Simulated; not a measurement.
# AuAgCs2Cl6, PBE: a self-consistent calculation at fixed positions

Program: an electronic-structure code (development build), plane waves with its own PAW datasets. The cell is strained, with displaced atoms. It was generated, and needn't be a real material.

## Input

Lengths are in Å, energies in eV and positions fractional. Keys for the starting density, mixing and convergence are left out.

```yaml
crystal:
  lattice:
    - [0.027091, 7.466426, -0.031984]
    - [7.616052, 0.027091, 0.072023]
    - [3.767847, 3.770616, -5.565578]
  atoms:
    - { symbol: Au, position: [0.99315, 0.98411, 0.006662] }
    - { symbol: Ag, position: [0.493016, 0.483445, 0.00811] }
    - { symbol: Cs, position: [0.753266, 0.260284, 0.492739] }
    - { symbol: Cs, position: [0.258009, 0.737693, 0.505205] }
    - { symbol: Cl, position: [0.250109, 0.270805, 0.432916] }
    - { symbol: Cl, position: [0.734497, 0.746996, 0.529984] }
    - { symbol: Cl, position: [0.201053, 0.191386, 0.015356] }
    - { symbol: Cl, position: [0.213392, 0.773225, 0.010154] }
    - { symbol: Cl, position: [0.774545, 0.750296, 0.998819] }
    - { symbol: Cl, position: [0.783362, 0.213167, 0.006541] }
kpoints:
  mp_grid: { grid: [3, 3, 3], shift: [0.5, 0.5, 0.5] }
magnetization:
  spin_polarized: false
scf:
  occupations: { method: fermi_dirac, width: 0.0897 }
  lower_state_search: "off"
hamiltonian:
  pseudopotentials: { kind: paw }
  xc: pbe
basis:
  ecutwfc: 420
```

## Result

- Free energy: -38569.0231 eV per cell, -3856.9023 eV per atom (its zero depends on the PAW datasets)
- Energy extrapolated to zero smearing: -38569.0218 eV per cell
- Valence electrons: 98
- k-points at the start of the run: 14
- Spin: not polarised

Electrons near each atom are the smooth valence density's integral over a sphere (radii in Å: Au 1.40, Ag 1.40, Cs 1.40, Cl 1.28). The spheres may overlap, only waves up to 11 Å⁻¹ are summed, and the values aren't ionic charges.

| Atom | Electrons |
|---|---|
| Au 1 | 17.93 |
| Ag 2 | 17.87 |
| Cs 3 | 6.67 |
| Cs 4 | 6.67 |
| Cl 5 | 6.21 |
| Cl 6 | 6.16 |
| Cl 7 | 6.25 |
| Cl 8 | 6.24 |
| Cl 9 | 6.17 |
| Cl 10 | 6.22 |

Long-wave Fourier components of the smooth valence density, as the integral over the cell of the density times exp(-iG·r), in electrons:

| h k l | d, Å | Re | Im |
|---|---|---|---|
| 0 1 0 | 6.348 | 2.26 | 0.48 |
| 0 1 1 | 6.237 | 1.26 | 0.11 |
| 1 0 1 | 6.232 | 1.95 | -0.42 |
| 1 0 0 | 6.182 | 4.21 | 0.23 |
| 0 0 1 | 5.585 | 32.1 | -4.02 |
| 1 1 1 | 5.351 | 32.3 | 2.44 |
| 1 -1 0 | 5.312 | 32.4 | -1.05 |
| 1 -1 1 | 3.887 | 29.1 | -5.93 |
| 1 1 0 | 3.878 | 28.7 | 2.23 |
| 1 1 2 | 3.850 | 29.6 | -2.48 |
| 1 -1 -1 | 3.812 | 28.7 | -1.39 |
| 0 2 1 | 3.807 | 29.0 | 1.59 |
| 2 0 1 | 3.733 | 28.7 | 1.83 |
| 0 1 -1 | 3.370 | 6.23 | -0.32 |

This state isn't known to be the ground state.
